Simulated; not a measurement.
# Ru2Pr2Si2, PBE: a self-consistent calculation at fixed positions

Program: an electronic-structure code (development build), plane waves with its own PAW datasets. The cell is strained, with displaced atoms. It was generated, and needn't be a real material.

## Input

Lengths are in Å, energies in eV and positions fractional. Keys for the starting density, mixing and convergence are left out.

```yaml
crystal:
  lattice:
    - [4.258515, -0.148023, -0.001323]
    - [-0.148023, 4.174635, -0.027221]
    - [-0.002171, -0.044675, 7.090463]
  atoms:
    - { symbol: Ru, position: [0.80237, 0.25299, 0.007951] }
    - { symbol: Ru, position: [0.24457, 0.800435, 0.995815] }
    - { symbol: Pr, position: [0.30783, 0.294016, 0.70906] }
    - { symbol: Pr, position: [0.742643, 0.748467, 0.327994] }
    - { symbol: Si, position: [0.233392, 0.244052, 0.17115] }
    - { symbol: Si, position: [0.751985, 0.716027, 0.822029] }
kpoints:
  mp_grid: { grid: [4, 4, 3], shift: [0.0, 0.5, 0.0] }
magnetization:
  spin_polarized: false
scf:
  occupations: { method: fermi_dirac }
  lower_state_search: "off"
hamiltonian:
  pseudopotentials: { kind: paw }
  xc: pbe
basis:
  ecutwfc: 420
```

## Result

- Free energy: -26900.1189 eV per cell, -4483.3531 eV per atom (its zero depends on the PAW datasets)
- Energy extrapolated to zero smearing: -26899.6851 eV per cell
- Valence electrons: 66
- k-points at the start of the run: 24
- Spin: not polarised

Electrons near each atom are the smooth valence density's integral over a sphere (radii in Å: Ru 1.40, Pr 1.40, Si 1.40). The spheres may overlap, only waves up to 11 Å⁻¹ are summed, and the values aren't ionic charges.

| Atom | Electrons |
|---|---|
| Ru 1 | 15.52 |
| Ru 2 | 15.49 |
| Pr 3 | 10.57 |
| Pr 4 | 10.42 |
| Si 5 | 4.02 |
| Si 6 | 3.77 |

Long-wave Fourier components of the smooth valence density, as its integral over the cell times exp(-iG·r), in electrons:

| h k l | d, Å | Re | Im |
|---|---|---|---|
| 0 0 1 | 7.090 | 24.2 | 0.67 |
| 1 0 0 | 4.251 | 1.36 | -0.13 |
| 0 1 0 | 4.167 | 0.88 | -0.37 |
| 1 0 -1 | 3.648 | -5.54 | 0.19 |
| 1 0 1 | 3.643 | 15.4 | -4.86 |
| 0 1 -1 | 3.613 | -5.23 | -0.10 |
| 0 1 1 | 3.572 | 12.5 | -4.33 |
| 0 0 2 | 3.545 | 10.0 | 1.74 |
| 1 -1 0 | 3.086 | -4.85 | -0.89 |
| 1 1 0 | 2.876 | 6.37 | -3.41 |
| 1 -1 1 | 2.838 | -19.2 | 0.24 |
| 1 -1 -1 | 2.821 | -21.2 | -1.05 |
| 1 0 -2 | 2.724 | 10.8 | 0.35 |
| 1 0 2 | 2.721 | -1.29 | 0.92 |

This state isn't known to be the ground state.
